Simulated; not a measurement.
# Hg2Pb4, a composed functional: a self-consistent calculation at fixed positions

Program: an electronic-structure code (development build), plane waves with its own PAW datasets. The cell is a known structure type with other elements put in, then strained and with its atoms displaced. It was generated, and needn't be a real material.

## Input

Lengths are in Å, energies in eV and positions fractional. Keys for the starting density, mixing and convergence are left out.

```yaml
crystal:
  lattice:
    - [-0.028528, 6.089022, 0.06716]
    - [7.548247, -3.079695, -0.019018]
    - [3.248609, -0.091792, -6.931252]
  atoms:
    - { symbol: Hg, position: [0.798235, 0.613426, 0.650615] }
    - { symbol: Hg, position: [0.175273, 0.381066, 0.366747] }
    - { symbol: Pb, position: [0.225029, 0.249991, 0.928105] }
    - { symbol: Pb, position: [0.84596, 0.734666, 0.094925] }
    - { symbol: Pb, position: [0.542292, 0.017021, 0.760629] }
    - { symbol: Pb, position: [0.463927, 0.984927, 0.293367] }
kpoints:
  mp_grid: { grid: [2, 2, 2], shift: [0, 0, 0] }
magnetization:
  spin_polarized: false
scf:
  occupations: { method: fermi_dirac }
hamiltonian:
  pseudopotentials: { kind: paw }
  xc:
    exchange: pbe
    correlation: pbe
    exx: { coeff: 0.167, omega: 0.161 }
basis:
  ecutwfc: 420
```

## Result

The hybrid ran on the mesh above. Its free energy and density were then corrected to a 3×3×3 mesh, by adding the change that a PBE run showed between the two meshes.

- Free energy: -75262.8286 eV per cell, -12543.8048 eV per atom (its zero depends on the PAW datasets)
- Valence electrons: 96
- k-points at the start of the run: 8
- Spin: not polarised

Electrons near each atom are the smooth valence density's integral over a sphere (radii in Å: Hg 1.40, Pb 1.40). The spheres may overlap, only waves up to 11 Å⁻¹ are summed, and the values aren't ionic charges.

| Atom | Electrons |
|---|---|
| Hg 1 | 18.45 |
| Hg 2 | 18.45 |
| Pb 3 | 11.83 |
| Pb 4 | 11.80 |
| Pb 5 | 11.80 |
| Pb 6 | 11.80 |

Long-wave Fourier components of the smooth valence density, as its integral over the cell times exp(-iG·r), in electrons:

| h k l | d, Å | Re | Im |
|---|---|---|---|
| 0 0 1 | 6.936 | -4.19 | 0.16 |
| 0 1 0 | 6.828 | -4.03 | -0.70 |
| 0 1 1 | 6.403 | 9.08 | -0.20 |
| 1 0 0 | 5.562 | -0.75 | -0.39 |
| 1 -1 0 | 5.558 | 9.16 | -4.43 |
| 1 -1 -1 | 4.812 | -5.10 | -7.12 |
| 1 0 1 | 4.702 | -18.5 | -5.16 |
| 0 1 -1 | 4.080 | 16.1 | 0.25 |
| 1 0 -1 | 4.049 | 18.4 | 3.42 |
| 1 -1 1 | 3.980 | 25.2 | -3.38 |
| 1 -2 -1 | 3.827 | 30.7 | 3.01 |
| 0 1 2 | 3.810 | 22.1 | 2.45 |
| 1 1 1 | 3.773 | 10.7 | 4.93 |
| 0 2 1 | 3.756 | 5.99 | -1.15 |

This state isn't known to be the ground state.
